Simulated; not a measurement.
# Ba15O16, PBE +U: a self-consistent calculation at fixed positions

Program: an electronic-structure code (development build), plane waves with its own PAW datasets. The cell is a crystal's, with a point defect. It was generated, and needn't be a real material.

## Input

Lengths are in Å, energies in eV and positions fractional. Keys for the starting density, mixing and convergence are left out.

```yaml
crystal:
  lattice:
    - [-5.52817922, 5.52817922, 5.52817922]
    - [5.52817922, -5.52817922, 5.52817922]
    - [5.52817922, 5.52817922, -5.52817922]
  atoms:
    - { symbol: Ba, position: [0.0, 0.25, 0.75] }
    - { symbol: Ba, position: [0.0, 0.509797118, 0.509797118] }
    - { symbol: Ba, position: [0.0, 0.75, 0.25] }
    - { symbol: Ba, position: [0.25, 0.0, 0.75] }
    - { symbol: Ba, position: [0.259796218, 0.249867161, 0.509663379] }
    - { symbol: Ba, position: [0.259796218, 0.509663379, 0.249867161] }
    - { symbol: Ba, position: [0.25, 0.75, 0.0] }
    - { symbol: Ba, position: [0.5, 0.0, 0.5] }
    - { symbol: Ba, position: [0.5, 0.25, 0.25] }
    - { symbol: Ba, position: [0.5, 0.5, 0.0] }
    - { symbol: Ba, position: [0.5, 0.75, 0.75] }
    - { symbol: Ba, position: [0.740203782, 0.990070943, 0.249867161] }
    - { symbol: Ba, position: [0.740203782, 0.249867161, 0.990070943] }
    - { symbol: Ba, position: [0.75, 0.5, 0.75] }
    - { symbol: Ba, position: [0.75, 0.75, 0.5] }
    - { symbol: O, position: [0.5, 0.5, 0.5] }
    - { symbol: O, position: [0.5, 0.75, 0.25] }
    - { symbol: O, position: [0.5, 0.0, 0.0] }
    - { symbol: O, position: [0.5, 0.25, 0.75] }
    - { symbol: O, position: [0.75, 0.5, 0.25] }
    - { symbol: O, position: [0.74660994, 0.74660994, 0.0] }
    - { symbol: O, position: [0.74660994, 0.0, 0.74660994] }
    - { symbol: O, position: [0.75, 0.25, 0.5] }
    - { symbol: O, position: [0.0, 0.5, 0.0] }
    - { symbol: O, position: [0.0, 0.74660994, 0.74660994] }
    - { symbol: O, position: [0.0, 0.0, 0.5] }
    - { symbol: O, position: [0.0, 0.25339006, 0.25339006], spin: 1.0 }
    - { symbol: O, position: [0.25, 0.5, 0.75] }
    - { symbol: O, position: [0.25, 0.75, 0.5] }
    - { symbol: O, position: [0.25339006, 0.0, 0.25339006] }
    - { symbol: O, position: [0.25339006, 0.25339006, 0.0] }
kpoints:
  mp_grid: { grid: [3, 3, 3], shift: [0.0, 0.0, 0.0] }
magnetization:
  spin_polarized: true
scf:
  occupations: { method: fermi_dirac, width: 0.0265 }
hamiltonian:
  pseudopotentials: { kind: paw }
  xc: pbe
  hubbard:
    projectors: all-electron-ortho-atomic
    sites: [{ species: O, l: p, u_eff: 8.99 }]
basis:
  ecutwfc: 420
total_charge: -1
```

## Result

- Free energy: -98316.3739 eV per cell, -3171.4959 eV per atom (its zero depends on the PAW datasets)
- Energy extrapolated to zero smearing: -98316.3739 eV per cell
- Valence electrons: 247
- k-points at the start of the run: 6
- Spin: collinear

Electrons near each atom are the smooth valence density's integral over a sphere (radii in Å: Ba 1.40, O 0.95). The spheres may overlap, only waves up to 11 Å⁻¹ are summed, and the values aren't ionic charges. The spin moments are the program's own, from other spheres that don't overlap.

| Atom | Electrons | Spin moment, μB |
|---|---|---|
| Ba 1 | 7.39 | 0.00 |
| Ba 2 | 7.40 | 0.01 |
| Ba 3 | 7.39 | 0.00 |
| Ba 4 | 7.39 | 0.00 |
| Ba 5 | 7.39 | 0.00 |
| Ba 6 | 7.39 | 0.00 |
| Ba 7 | 7.39 | 0.00 |
| Ba 8 | 7.41 | 0.00 |
| Ba 9 | 7.39 | 0.00 |
| Ba 10 | 7.41 | 0.00 |
| Ba 11 | 7.39 | 0.00 |
| Ba 12 | 7.39 | 0.00 |
| Ba 13 | 7.39 | 0.00 |
| Ba 14 | 7.39 | 0.00 |
| Ba 15 | 7.39 | 0.00 |
| O 16 | 5.72 | 0.00 |
| O 17 | 5.74 | 0.00 |
| O 18 | 5.72 | 0.00 |
| O 19 | 5.74 | 0.00 |
| O 20 | 5.72 | 0.00 |
| O 21 | 5.68 | 0.00 |
| O 22 | 5.68 | 0.00 |
| O 23 | 5.72 | 0.00 |
| O 24 | 5.72 | 0.00 |
| O 25 | 5.69 | 0.01 |
| O 26 | 5.72 | 0.00 |
| O 27 | 5.44 | 0.92 |
| O 28 | 5.72 | 0.00 |
| O 29 | 5.72 | 0.00 |
| O 30 | 5.68 | 0.00 |
| O 31 | 5.68 | 0.00 |

Long-wave Fourier components of the smooth valence density, as its integral over the cell times exp(-iG·r), in electrons:

| h k l | d, Å | Re | Im |
|---|---|---|---|
| 0 0 1 | 7.818 | -8.42 | 1.81 |
| 0 1 0 | 7.818 | -8.42 | 1.81 |
| 0 1 -1 | 7.818 | -10.8 | 0.00 |
| 1 0 0 | 7.818 | -10.8 | 0.00 |
| 1 0 -1 | 7.818 | -8.42 | -1.81 |
| 1 -1 0 | 7.818 | -8.42 | -1.81 |
| 1 1 -1 | 5.528 | -7.02 | 0.00 |
| 1 -1 1 | 5.528 | -7.02 | 0.00 |
| 1 -1 -1 | 5.528 | -6.22 | 0.88 |
| 1 -2 1 | 4.514 | -6.30 | -1.36 |
| 0 1 1 | 4.514 | -4.63 | -0.70 |
| 0 1 -2 | 4.514 | -6.30 | -1.36 |
| 0 2 -1 | 4.514 | -6.30 | 1.36 |
| 1 0 1 | 4.514 | -6.30 | 1.36 |

This state isn't known to be the ground state.
